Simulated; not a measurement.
# Li6O9Ca3Mg3Sr3, a composed functional: a self-consistent calculation at fixed positions

Program: an electronic-structure code (development build), plane waves with its own PAW datasets. The cell is a stack of two films. It was generated, and needn't be a real material.

## Input

Lengths are in Å, energies in eV and positions fractional. Keys for the starting density, mixing and convergence are left out.

```yaml
crystal:
  lattice:
    - [3.632108, 0.101605, 0.02779]
    - [-0.125859, -4.708392, -0.05299]
    - [0.183798, 0.282932, 23.657629]
  atoms:
    - { symbol: Li, position: [0.404205, 0.428927, 0.039202] }
    - { symbol: Li, position: [0.429327, 0.068744, 0.217444] }
    - { symbol: Li, position: [0.368891, 0.654832, 0.39117] }
    - { symbol: Li, position: [0.358704, 0.509115, 0.155468] }
    - { symbol: Li, position: [0.377856, 0.200269, 0.33009] }
    - { symbol: Li, position: [0.379391, 0.846509, 0.507325] }
    - { symbol: O, position: [0.882851, 0.139153, 0.0124] }
    - { symbol: O, position: [0.935867, 0.810568, 0.187269] }
    - { symbol: O, position: [0.842027, 0.462575, 0.367049] }
    - { symbol: O, position: [0.392738, 0.740286, 0.071488] }
    - { symbol: O, position: [0.439059, 0.382285, 0.246765] }
    - { symbol: O, position: [0.458218, 0.021565, 0.427183] }
    - { symbol: O, position: [0.395266, 0.199148, 0.125632] }
    - { symbol: O, position: [0.395584, 0.83486, 0.304198] }
    - { symbol: O, position: [0.475773, 0.476025, 0.476861] }
    - { symbol: Ca, position: [0.923627, 0.029045, 0.099906] }
    - { symbol: Ca, position: [0.881887, 0.642675, 0.277466] }
    - { symbol: Ca, position: [0.904614, 0.245378, 0.450768] }
    - { symbol: Mg, position: [0.916017, 0.180326, 0.583484] }
    - { symbol: Mg, position: [0.954494, 0.218332, 0.725371] }
    - { symbol: Mg, position: [0.904828, 0.182874, 0.87891] }
    - { symbol: Sr, position: [0.439722, 0.754948, 0.661548] }
    - { symbol: Sr, position: [0.476067, 0.720846, 0.793822] }
    - { symbol: Sr, position: [0.445902, 0.744341, 0.946602] }
kpoints:
  mp_grid: { grid: [5, 4, 1], shift: [0.5, 0.0, 0.5] }
magnetization:
  spin_polarized: false
scf:
  occupations: { method: fermi_dirac, width: 0.0844 }
  lower_state_search: "off"
hamiltonian:
  pseudopotentials: { kind: paw }
  xc: { exchange: r2scan, correlation: pbesol }
basis:
  ecutwfc: 500
```

## Result

- Free energy: -28309.5245 eV per cell, -1179.5635 eV per atom (its zero depends on the PAW datasets)
- Energy extrapolated to zero smearing: -28309.2508 eV per cell
- Valence electrons: 162
- k-points at the start of the run: 11
- Spin: not polarised

Electrons near each atom are the smooth valence density's integral over a sphere (radii in Å: Li 1.40, O 0.95, Ca 1.40, Mg 1.40, Sr 1.40). The spheres may overlap, only waves up to 11 Å⁻¹ are summed, and the values aren't ionic charges.

| Atom | Electrons |
|---|---|
| Li 1 | 3.80 |
| Li 2 | 3.93 |
| Li 3 | 3.26 |
| Li 4 | 3.90 |
| Li 5 | 3.22 |
| Li 6 | 3.02 |
| O 7 | 5.51 |
| O 8 | 5.50 |
| O 9 | 5.57 |
| O 10 | 5.57 |
| O 11 | 5.60 |
| O 12 | 5.63 |
| O 13 | 5.69 |
| O 14 | 5.61 |
| O 15 | 5.59 |
| Ca 16 | 9.07 |
| Ca 17 | 8.98 |
| Ca 18 | 9.12 |
| Mg 19 | 8.79 |
| Mg 20 | 8.95 |
| Mg 21 | 8.85 |
| Sr 22 | 8.13 |
| Sr 23 | 8.11 |
| Sr 24 | 8.01 |

Long-wave Fourier components of the smooth valence density, as its integral over the cell times exp(-iG·r), in electrons:

| h k l | d, Å | Re | Im |
|---|---|---|---|
| 0 0 1 | 23.651 | -0.13 | -18.8 |
| 0 0 2 | 11.825 | -2.81 | 0.26 |
| 0 0 3 | 7.884 | 0.64 | -11.7 |
| 0 0 4 | 5.913 | 0.24 | 3.50 |
| 0 0 5 | 4.730 | -13.2 | -12.3 |
| 0 1 0 | 4.702 | 9.18 | -6.84 |
| 0 1 -1 | 4.632 | 4.05 | 2.11 |
| 0 1 1 | 4.592 | 15.9 | 14.3 |
| 0 1 -2 | 4.404 | 9.58 | -1.42 |
| 0 1 2 | 4.336 | 6.40 | -25.2 |
| 0 1 -3 | 4.079 | 3.66 | 14.5 |
| 0 1 3 | 3.999 | -11.5 | 6.29 |
| 0 0 6 | 3.942 | -15.5 | 11.4 |
| 0 1 -4 | 3.721 | -16.5 | 5.47 |

This state isn't known to be the ground state.
